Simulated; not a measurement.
# NbF5Li2, a composed functional: a self-consistent calculation at fixed positions

Program: an electronic-structure code (development build), plane waves with its own PAW datasets. The cell is a crystal's, with a point defect. It was generated, and needn't be a real material.

## Input

Lengths are in Å, energies in eV and positions fractional. Keys for the starting density, mixing and convergence are left out.

```yaml
crystal:
  lattice:
    - [2.343195, 4.336125, -0.102717]
    - [-2.465047, 4.406477, -0.061208]
    - [-0.038614, -0.088041, 4.803593]
  atoms:
    - { symbol: Nb, position: [0.997853, 0.022859, 0.024135] }
    - { symbol: F, position: [0.310923, 0.676117, 0.293055] }
    - { symbol: F, position: [0.995904, 0.349126, 0.242996] }
    - { symbol: F, position: [0.050195, 0.623082, 0.71032] }
    - { symbol: F, position: [0.665774, 0.336753, 0.735674] }
    - { symbol: F, position: [0.31351, 0.024432, 0.768611] }
    - { symbol: Li, position: [0.32951, 0.315281, 0.508246] }
    - { symbol: Li, position: [0.691346, 0.653053, 0.507305] }
kpoints:
  mp_grid: { grid: [3, 3, 2], shift: [0, 0, 0] }
magnetization:
  spin_polarized: false
scf:
  occupations: { method: fermi_dirac, width: 0.1007 }
hamiltonian:
  pseudopotentials: { kind: paw }
  xc: { preset: r2scan0, exx: 0.053 }
basis:
  ecutwfc: 500
```

## Result

The hybrid ran on the mesh above. Its free energy and density were then corrected to a 4×4×4 mesh, by adding the change that an r2SCAN run showed between the two meshes.

- Free energy: -9028.7256 eV per cell, -1128.5907 eV per atom (its zero depends on the PAW datasets)
- Valence electrons: 54
- k-points at the start of the run: 10
- Spin: not polarised

Electrons near each atom are the smooth valence density's integral over a sphere (radii in Å: Nb 1.40, F 0.96, Li 1.40). The spheres may overlap, only waves up to 11 Å⁻¹ are summed, and the values aren't ionic charges.

| Atom | Electrons |
|---|---|
| Nb 1 | 11.36 |
| F 2 | 6.75 |
| F 3 | 6.80 |
| F 4 | 6.76 |
| F 5 | 6.76 |
| F 6 | 6.75 |
| Li 7 | 3.96 |
| Li 8 | 3.32 |

Long-wave Fourier components of the smooth valence density, as its integral over the cell times exp(-iG·r), in electrons:

| h k l | d, Å | Re | Im |
|---|---|---|---|
| 0 0 1 | 4.801 | 2.06 | 5.48 |
| 1 1 0 | 4.368 | 9.01 | -5.81 |
| 0 1 0 | 4.263 | -1.43 | -2.82 |
| 1 0 0 | 4.160 | 11.3 | -7.79 |
| 1 1 -1 | 3.293 | 11.9 | 0.44 |
| 1 0 -1 | 3.196 | 10.9 | 5.48 |
| 0 1 -1 | 3.192 | 9.47 | -6.35 |
| 0 1 1 | 3.183 | 13.4 | 0.29 |
| 1 1 1 | 3.172 | 2.61 | -6.19 |
| 1 0 1 | 3.094 | 4.89 | -3.64 |
| 1 2 0 | 2.523 | -2.95 | -4.91 |
| 2 1 0 | 2.459 | -1.69 | 3.52 |
| 1 -1 0 | 2.403 | -5.26 | -3.27 |
| 0 0 2 | 2.400 | -14.0 | -2.02 |

This state isn't known to be the ground state.
